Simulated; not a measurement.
# Zn4K2, PBEsol: a self-consistent calculation at fixed positions

Program: an electronic-structure code (development build), plane waves with its own PAW datasets. The cell is disordered. It was generated, and needn't be a real material.

## Input

Lengths are in Å, energies in eV and positions fractional. Keys for the starting density, mixing and convergence are left out.

```yaml
crystal:
  lattice:
    - [5.464388, 0.574769, 0.32851]
    - [0.008135, 5.385115, 0.107409]
    - [-0.209323, 1.039951, 4.89469]
  atoms:
    - { symbol: Zn, position: [0.244357, 0.099108, 0.41857] }
    - { symbol: Zn, position: [0.591664, 0.640678, 0.048779] }
    - { symbol: Zn, position: [0.541669, 0.120991, 0.932648] }
    - { symbol: Zn, position: [0.194511, 0.579538, 0.302042] }
    - { symbol: K, position: [0.024459, 0.327034, 0.873402] }
    - { symbol: K, position: [0.761568, 0.892837, 0.477842] }
kpoints:
  mp_grid: { grid: [4, 4, 4], shift: [0.5, 0.5, 0.0] }
magnetization:
  spin_polarized: false
scf:
  occupations: { method: fermi_dirac }
  lower_state_search: "off"
hamiltonian:
  pseudopotentials: { kind: paw }
  xc: pbesol
basis:
  ecutwfc: 420
```

## Result

- Free energy: -16152.4473 eV per cell, -2692.0746 eV per atom (its zero depends on the PAW datasets)
- Energy extrapolated to zero smearing: -16152.3948 eV per cell
- Valence electrons: 66
- k-points at the start of the run: 32
- Spin: not polarised

Electrons near each atom are the smooth valence density's integral over a sphere (radii in Å: Zn 1.40, K 1.40). The spheres may overlap, only waves up to 11 Å⁻¹ are summed, and the values aren't ionic charges.

| Atom | Electrons |
|---|---|
| Zn 1 | 11.13 |
| Zn 2 | 11.15 |
| Zn 3 | 11.13 |
| Zn 4 | 11.15 |
| K 5 | 7.95 |
| K 6 | 7.95 |

Long-wave Fourier components of the smooth valence density, as its integral over the cell times exp(-iG·r), in electrons:

| h k l | d, Å | Re | Im |
|---|---|---|---|
| 1 0 0 | 5.472 | -7.49 | -5.95 |
| 0 1 0 | 5.219 | 2.48 | -2.04 |
| 0 0 1 | 4.877 | 4.92 | -9.72 |
| 0 1 1 | 4.045 | 0.69 | 3.04 |
| 1 1 0 | 3.983 | -15.0 | 0.28 |
| 1 0 1 | 3.668 | -24.1 | 11.1 |
| 1 0 -1 | 3.615 | -2.48 | 12.0 |
| 1 -1 0 | 3.599 | 1.46 | 6.91 |
| 1 1 1 | 3.403 | 4.07 | -8.44 |
| 0 1 -1 | 3.221 | -18.9 | -8.24 |
| 1 -1 -1 | 3.120 | -7.77 | 6.21 |
| 1 1 -1 | 2.842 | -1.10 | -2.04 |
| 2 0 0 | 2.736 | -4.09 | -17.7 |
| 1 -1 1 | 2.714 | -4.03 | -1.05 |

This state isn't known to be the ground state.
